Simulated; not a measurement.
# NaOs, a composed functional: a self-consistent calculation at fixed positions

Program: an electronic-structure code (development build), plane waves with its own PAW datasets. The cell is a known structure type with other elements put in, at an estimated volume. It was generated, and needn't be a real material.

## Input

Lengths are in Å, energies in eV and positions fractional. Keys for the starting density, mixing and convergence are left out.

```yaml
crystal:
  lattice:
    - [0.0, 2.63517342, 2.63517342]
    - [2.63517342, 0.0, 2.63517342]
    - [2.63517342, 2.63517342, 0.0]
  atoms:
    - { symbol: Na, position: [0.0, 0.0, 0.0] }
    - { symbol: Os, position: [0.5, 0.5, 0.5] }
kpoints:
  mp_grid: { grid: [6, 6, 6], shift: [0.0, 0.0, 0.0] }
magnetization:
  spin_polarized: false
scf:
  occupations: { method: methfessel_paxton, width: 0.1028 }
  lower_state_search: "off"
hamiltonian:
  pseudopotentials: { kind: paw }
  xc:
    exchange: { pbe: { weight: 1.0, kappa: 0.817, mu: 0.1727 } }
    correlation: lda
basis:
  ecutwfc: 420
```

## Result

- Free energy: -12889.0005 eV per cell, -6444.5002 eV per atom (its zero depends on the PAW datasets)
- Energy extrapolated to zero smearing: -12888.9978 eV per cell
- Valence electrons: 25
- k-points at the start of the run: 16
- Spin: not polarised

Electrons near each atom are the smooth valence density's integral over a sphere (radii in Å: Na 1.40, Os 1.40). The spheres may overlap, only waves up to 11 Å⁻¹ are summed, and the values aren't ionic charges.

| Atom | Electrons |
|---|---|
| Na 1 | 8.93 |
| Os 2 | 14.45 |

Long-wave Fourier components of the smooth valence density, as its integral over the cell times exp(-iG·r), in electrons:

| h k l | d, Å | Re | Im |
|---|---|---|---|
| 0 1 0 | 3.043 | -2.50 | 0.00 |
| 1 0 0 | 3.043 | -2.50 | 0.00 |
| 1 1 1 | 3.043 | -2.50 | 0.00 |
| 0 0 1 | 3.043 | -2.50 | 0.00 |
| 0 1 1 | 2.635 | 14.1 | 0.00 |
| 1 0 1 | 2.635 | 14.1 | 0.00 |
| 1 1 0 | 2.635 | 14.1 | 0.00 |
| 1 2 1 | 1.863 | 9.54 | 0.00 |
| 2 1 1 | 1.863 | 9.54 | 0.00 |
| 0 1 -1 | 1.863 | 9.54 | 0.00 |
| 1 0 -1 | 1.863 | 9.54 | 0.00 |
| 1 1 2 | 1.863 | 9.54 | 0.00 |
| 1 -1 0 | 1.863 | 9.54 | 0.00 |
| 0 2 1 | 1.589 | 1.17 | 0.00 |

This state isn't known to be the ground state.
